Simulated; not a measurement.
# F2Sb4Ba4Ni4, PBE: a self-consistent calculation at fixed positions

Program: an electronic-structure code (development build), plane waves with its own PAW datasets. The cell is a known structure type with other elements put in, then strained and with its atoms displaced. It was generated, and needn't be a real material.

## Input

Lengths are in Å, energies in eV and positions fractional. Keys for the starting density, mixing and convergence are left out.

```yaml
crystal:
  lattice:
    - [4.752591, -0.029275, 0.086603]
    - [-2.401648, 4.155538, -0.18072]
    - [0.368475, -0.675138, 19.360146]
  atoms:
    - { symbol: F, position: [0.308232, 0.61097, 0.742227] }
    - { symbol: F, position: [0.65847, 0.362328, 0.235384] }
    - { symbol: Sb, position: [0.312717, 0.634268, 0.379059] }
    - { symbol: Sb, position: [0.629109, 0.302395, 0.885206] }
    - { symbol: Sb, position: [0.350221, 0.709339, 0.114626] }
    - { symbol: Sb, position: [0.680939, 0.386689, 0.605632] }
    - { symbol: Ba, position: [0.975396, 0.004949, 0.245058] }
    - { symbol: Ba, position: [0.973995, 0.958608, 0.757424] }
    - { symbol: Ba, position: [0.971349, 0.007867, 0.998495] }
    - { symbol: Ba, position: [0.992176, 0.001706, 0.502575] }
    - { symbol: Ni, position: [0.397129, 0.71729, 0.6507] }
    - { symbol: Ni, position: [0.613665, 0.28387, 0.141759] }
    - { symbol: Ni, position: [0.328115, 0.720701, 0.840446] }
    - { symbol: Ni, position: [0.640266, 0.285263, 0.356843] }
kpoints:
  mp_grid: { grid: [5, 4, 1], shift: [0.5, 0.0, 0.5] }
magnetization:
  spin_polarized: false
scf:
  occupations: { method: fermi_dirac }
  lower_state_search: "off"
hamiltonian:
  pseudopotentials: { kind: paw }
  xc: pbe
basis:
  ecutwfc: 420
```

## Result

- Free energy: -74717.9637 eV per cell, -5336.9974 eV per atom (its zero depends on the PAW datasets)
- Energy extrapolated to zero smearing: -74717.7179 eV per cell
- Valence electrons: 186
- k-points at the start of the run: 11
- Spin: not polarised

Electrons near each atom are the smooth valence density's integral over a sphere (radii in Å: F 0.96, Sb 1.40, Ba 1.40, Ni 1.38). The spheres may overlap, only waves up to 11 Å⁻¹ are summed, and the values aren't ionic charges.

| Atom | Electrons |
|---|---|
| F 1 | 6.76 |
| F 2 | 6.73 |
| Sb 3 | 13.09 |
| Sb 4 | 13.16 |
| Sb 5 | 13.17 |
| Sb 6 | 13.12 |
| Ba 7 | 7.37 |
| Ba 8 | 7.40 |
| Ba 9 | 7.37 |
| Ba 10 | 7.36 |
| Ni 11 | 17.54 |
| Ni 12 | 17.76 |
| Ni 13 | 17.55 |
| Ni 14 | 17.23 |

Long-wave Fourier components of the smooth valence density, as its integral over the cell times exp(-iG·r), in electrons:

| h k l | d, Å | Re | Im |
|---|---|---|---|
| 0 0 1 | 19.317 | 0.20 | 0.87 |
| 0 0 2 | 9.659 | -26.1 | -2.13 |
| 0 0 3 | 6.439 | -3.75 | -5.09 |
| 0 0 4 | 4.829 | -60.9 | -4.63 |
| 1 -1 0 | 4.137 | -37.9 | -2.14 |
| 0 1 0 | 4.133 | -22.0 | 1.55 |
| 1 -1 1 | 4.101 | -28.2 | -3.22 |
| 1 0 0 | 4.100 | -48.3 | 0.42 |
| 0 1 -1 | 4.099 | 42.1 | -0.55 |
| 1 0 -1 | 4.012 | -24.0 | -3.85 |
| 1 0 1 | 4.009 | 20.6 | -1.45 |
| 1 -1 -1 | 3.992 | 19.5 | -3.87 |
| 0 1 1 | 3.987 | -26.4 | -2.70 |
| 1 -1 2 | 3.897 | 12.4 | -9.89 |

This state isn't known to be the ground state.
